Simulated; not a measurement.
# Pd3Tm, a composed functional: a self-consistent calculation at fixed positions

Program: an electronic-structure code (development build), plane waves with its own PAW datasets. The cell is a known structure type with other elements put in, at an estimated volume. It was generated, and needn't be a real material.

## Input

Lengths are in Å, energies in eV and positions fractional. Keys for the starting density, mixing and convergence are left out.

```yaml
crystal:
  lattice:
    - [4.06648016, 0.0, 0.0]
    - [0.0, 4.06648016, 0.0]
    - [0.0, 0.0, 4.06648016]
  atoms:
    - { symbol: Pd, position: [0.0, 0.5, 0.5] }
    - { symbol: Pd, position: [0.5, 0.0, 0.5] }
    - { symbol: Pd, position: [0.5, 0.5, 0.0] }
    - { symbol: Tm, position: [0.0, 0.0, 0.0] }
kpoints:
  mp_grid: { grid: [5, 5, 5], shift: [0.5, 0.5, 0.5] }
magnetization:
  spin_polarized: false
scf:
  occupations: { method: gaussian, width: 0.0472 }
  lower_state_search: "off"
hamiltonian:
  pseudopotentials: { kind: paw }
  xc:
    exchange: { pbe: { weight: 1.0, kappa: 1.216, mu: 0.1971 } }
    correlation: { pbe: { weight: 1.0, beta: 0.0648 } }
basis:
  ecutwfc: 420
```

## Result

- Free energy: -33774.4969 eV per cell, -8443.6242 eV per atom (its zero depends on the PAW datasets)
- Energy extrapolated to zero smearing: -33774.4763 eV per cell
- Valence electrons: 77
- k-points at the start of the run: 10
- Spin: not polarised

Electrons near each atom are the smooth valence density's integral over a sphere (radii in Å: Pd 1.40, Tm 1.40). The spheres may overlap, only waves up to 11 Å⁻¹ are summed, and the values aren't ionic charges.

| Atom | Electrons |
|---|---|
| Pd 1 | 17.31 |
| Pd 2 | 17.31 |
| Pd 3 | 17.31 |
| Tm 4 | 21.08 |

Long-wave Fourier components of the smooth valence density, as its integral over the cell times exp(-iG·r), in electrons:

| h k l | d, Å | Re | Im |
|---|---|---|---|
| 0 0 1 | 4.066 | 4.15 | 0.00 |
| 0 1 0 | 4.066 | 4.15 | 0.00 |
| 1 0 0 | 4.066 | 4.15 | 0.00 |
| 0 1 1 | 2.875 | 4.09 | 0.00 |
| 0 1 -1 | 2.875 | 4.09 | 0.00 |
| 1 0 1 | 2.875 | 4.09 | 0.00 |
| 1 0 -1 | 2.875 | 4.09 | 0.00 |
| 1 1 0 | 2.875 | 4.09 | 0.00 |
| 1 -1 0 | 2.875 | 4.09 | 0.00 |
| 1 1 1 | 2.348 | 40.8 | 0.00 |
| 1 1 -1 | 2.348 | 40.8 | 0.00 |
| 1 -1 1 | 2.348 | 40.8 | 0.00 |
| 1 -1 -1 | 2.348 | 40.8 | 0.00 |
| 0 0 2 | 2.033 | 34.5 | 0.00 |

This state isn't known to be the ground state.
